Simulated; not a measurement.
# Y, r2SCAN: a self-consistent calculation at fixed positions

Program: an electronic-structure code (development build), plane waves with its own PAW datasets. The system is an isolated atom, molecule or cluster in a periodic box.

## Input

Lengths are in Å, energies in eV and positions fractional. Keys for the starting density, mixing and convergence are left out.

```yaml
crystal:
  lattice:
    - [10.160906, 0.0, 0.0]
    - [0.0, 8.725013, 0.0]
    - [0.0, 0.0, 9.825107]
  atoms:
    - { symbol: "Y", position: [0.612131, 0.678093, 0.924149] }
kpoints:
  mp_grid: { grid: [1, 1, 1], shift: [0.0, 0.0, 0.0] }
magnetization:
  spin_polarized: false
scf:
  occupations: { method: cold, width: 0.1164 }
  lower_state_search: "off"
hamiltonian:
  pseudopotentials: { kind: paw }
  xc: r2scan
basis:
  ecutwfc: 500
```

## Result

- Free energy: -3854.9782 eV per cell, -3854.9782 eV per atom (its zero depends on the PAW datasets)
- Energy extrapolated to zero smearing: -3854.9544 eV per cell
- Valence electrons: 11
- k-points at the start of the run: 1
- Spin: not polarised

Electrons near each atom are the smooth valence density's integral over a sphere (radii in Å: Y 1.40). The spheres may overlap, only waves up to 11 Å⁻¹ are summed, and the values aren't ionic charges.

| Atom | Electrons |
|---|---|
| Y 1 | 8.66 |

Long-wave Fourier components of the smooth valence density, as its integral over the cell times exp(-iG·r), in electrons:

| h k l | d, Å | Re | Im |
|---|---|---|---|
| 1 0 0 | 10.161 | -7.60 | 6.46 |
| 0 0 1 | 9.825 | 8.80 | 4.55 |
| 0 1 0 | 8.725 | -4.20 | 8.66 |
| 1 0 1 | 7.063 | -8.85 | 2.05 |
| 1 0 -1 | 7.063 | -3.45 | 8.40 |
| 1 1 0 | 6.620 | -2.21 | -8.57 |
| 1 -1 0 | 6.620 | 8.10 | 3.56 |
| 0 1 1 | 6.524 | -7.04 | 5.27 |
| 0 1 -1 | 6.524 | 0.22 | 8.80 |
| 1 1 1 | 5.490 | 1.81 | -7.94 |
| 1 1 -1 | 5.490 | -5.43 | -6.08 |
| 1 -1 1 | 5.490 | 5.12 | 6.34 |
| 1 -1 -1 | 5.490 | 8.13 | -0.51 |
| 2 0 0 | 5.080 | 1.27 | -7.80 |

This state isn't known to be the ground state.
